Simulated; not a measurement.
# PtGeHf, PBE: a self-consistent calculation at fixed positions

Program: an electronic-structure code (development build), plane waves with its own PAW datasets. The cell is a known structure type with other elements put in, then strained and with its atoms displaced. It was generated, and needn't be a real material.

## Input

Lengths are in Å, energies in eV and positions fractional. Keys for the starting density, mixing and convergence are left out.

```yaml
crystal:
  lattice:
    - [0.026974, 2.941087, 2.898232]
    - [3.03831, -0.021817, 2.947023]
    - [3.036337, 2.987905, -0.019843]
  atoms:
    - { symbol: Pt, position: [0.496854, 0.492681, 0.505363] }
    - { symbol: Ge, position: [0.987127, 0.006614, 0.005954] }
    - { symbol: Hf, position: [0.259246, 0.234781, 0.254214] }
kpoints:
  mp_grid: { grid: [5, 5, 5], shift: [0.0, 0.5, 0.5] }
magnetization:
  spin_polarized: false
scf:
  occupations: { method: fermi_dirac, width: 0.1333 }
  lower_state_search: "off"
hamiltonian:
  pseudopotentials: { kind: paw }
  xc: pbe
basis:
  ecutwfc: 420
```

## Result

- Free energy: -32539.6549 eV per cell, -10846.5516 eV per atom (its zero depends on the PAW datasets)
- Energy extrapolated to zero smearing: -32539.6128 eV per cell
- Valence electrons: 58
- k-points at the start of the run: 63
- Spin: not polarised

Electrons near each atom are the smooth valence density's integral over a sphere (radii in Å: Pt 1.40, Ge 1.40, Hf 1.40). The spheres may overlap, only waves up to 11 Å⁻¹ are summed, and the values aren't ionic charges.

| Atom | Electrons |
|---|---|
| Pt 1 | 17.27 |
| Ge 2 | 13.35 |
| Hf 3 | 24.64 |

Long-wave Fourier components of the smooth valence density, as the integral over the cell of the density times exp(-iG·r), in electrons:

| h k l | d, Å | Re | Im |
|---|---|---|---|
| 0 1 0 | 3.466 | 0.05 | -19.9 |
| 0 0 1 | 3.462 | -2.27 | -18.9 |
| 1 1 1 | 3.430 | -1.94 | 18.5 |
| 1 0 0 | 3.389 | -2.83 | -18.1 |
| 0 1 1 | 3.024 | 3.12 | -1.86 |
| 1 0 1 | 2.975 | 3.11 | 1.75 |
| 1 1 0 | 2.932 | 2.98 | 0.43 |
| 1 1 2 | 2.130 | 27.7 | -0.49 |
| 1 2 1 | 2.115 | 27.5 | 1.61 |
| 0 1 -1 | 2.113 | 27.4 | 2.10 |
| 1 -1 0 | 2.112 | 27.3 | -1.22 |
| 1 0 -1 | 2.095 | 27.1 | 0.86 |
| 2 1 1 | 2.064 | 26.7 | 0.38 |
| 1 2 2 | 1.821 | 2.29 | -11.4 |

This state isn't known to be the ground state.
